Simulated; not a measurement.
# F6TlCs3, r2SCAN: a self-consistent calculation at fixed positions

Program: an electronic-structure code (development build), plane waves with its own PAW datasets. The cell is disordered. It was generated, and needn't be a real material.

## Input

Lengths are in Å, energies in eV and positions fractional. Keys for the starting density, mixing and convergence are left out.

```yaml
crystal:
  lattice:
    - [6.541754, 0.745141, 0.458055]
    - [-0.97787, 6.15961, -1.118821]
    - [0.17582, -0.169558, 6.092963]
  atoms:
    - { symbol: F, position: [0.676643, 0.932568, 0.07705] }
    - { symbol: F, position: [0.743709, 0.498187, 0.405609] }
    - { symbol: F, position: [0.43492, 0.877721, 0.375711] }
    - { symbol: F, position: [0.590185, 0.186284, 0.245415] }
    - { symbol: Tl, position: [0.166425, 0.658746, 0.470508] }
    - { symbol: F, position: [0.524466, 0.726536, 0.926368] }
    - { symbol: F, position: [0.409417, 0.417822, 0.299113] }
    - { symbol: Cs, position: [0.409625, 0.157408, 0.822136] }
    - { symbol: Cs, position: [0.914461, 0.543708, 0.957157] }
    - { symbol: Cs, position: [0.998576, 0.126536, 0.35936] }
kpoints:
  mp_grid: { grid: [3, 3, 3], shift: [0.5, 0.0, 0.0] }
magnetization:
  spin_polarized: false
scf:
  occupations: { method: fermi_dirac }
  lower_state_search: "off"
hamiltonian:
  pseudopotentials: { kind: paw }
  xc: r2scan
total_charge: 2
basis:
  ecutwfc: 500
```

## Result

- Free energy: -33377.9697 eV per cell, -3337.7970 eV per atom (its zero depends on the PAW datasets)
- Energy extrapolated to zero smearing: -33377.8731 eV per cell
- Valence electrons: 80
- k-points at the start of the run: 14
- Spin: not polarised

Electrons near each atom are the smooth valence density's integral over a sphere (radii in Å: F 0.96, Tl 1.40, Cs 1.40). The spheres may overlap, only waves up to 11 Å⁻¹ are summed, and the values aren't ionic charges.

| Atom | Electrons |
|---|---|
| F 1 | 6.45 |
| F 2 | 6.49 |
| F 3 | 6.55 |
| F 4 | 6.42 |
| Tl 5 | 11.03 |
| F 6 | 6.46 |
| F 7 | 6.53 |
| Cs 8 | 6.63 |
| Cs 9 | 6.63 |
| Cs 10 | 6.64 |

Long-wave Fourier components of the smooth valence density, as its integral over the cell times exp(-iG·r), in electrons:

| h k l | d, Å | Re | Im |
|---|---|---|---|
| 1 0 0 | 6.566 | -15.1 | 1.46 |
| 0 1 0 | 6.194 | -4.05 | 5.11 |
| 0 0 1 | 5.943 | -5.97 | -20.9 |
| 0 1 -1 | 4.806 | 12.0 | 0.14 |
| 1 0 1 | 4.606 | -3.43 | 18.0 |
| 1 -1 0 | 4.590 | -12.4 | -0.11 |
| 1 1 0 | 4.425 | -5.06 | 2.37 |
| 1 0 -1 | 4.230 | -11.7 | 6.67 |
| 1 -1 1 | 4.072 | 9.88 | 8.20 |
| 0 1 1 | 3.909 | 2.03 | -0.71 |
| 1 1 -1 | 3.709 | -20.2 | 7.65 |
| 1 1 1 | 3.408 | -7.66 | -6.86 |
| 1 -1 -1 | 3.311 | 5.08 | 4.47 |
| 2 0 0 | 3.283 | 7.97 | -2.33 |

This state isn't known to be the ground state.
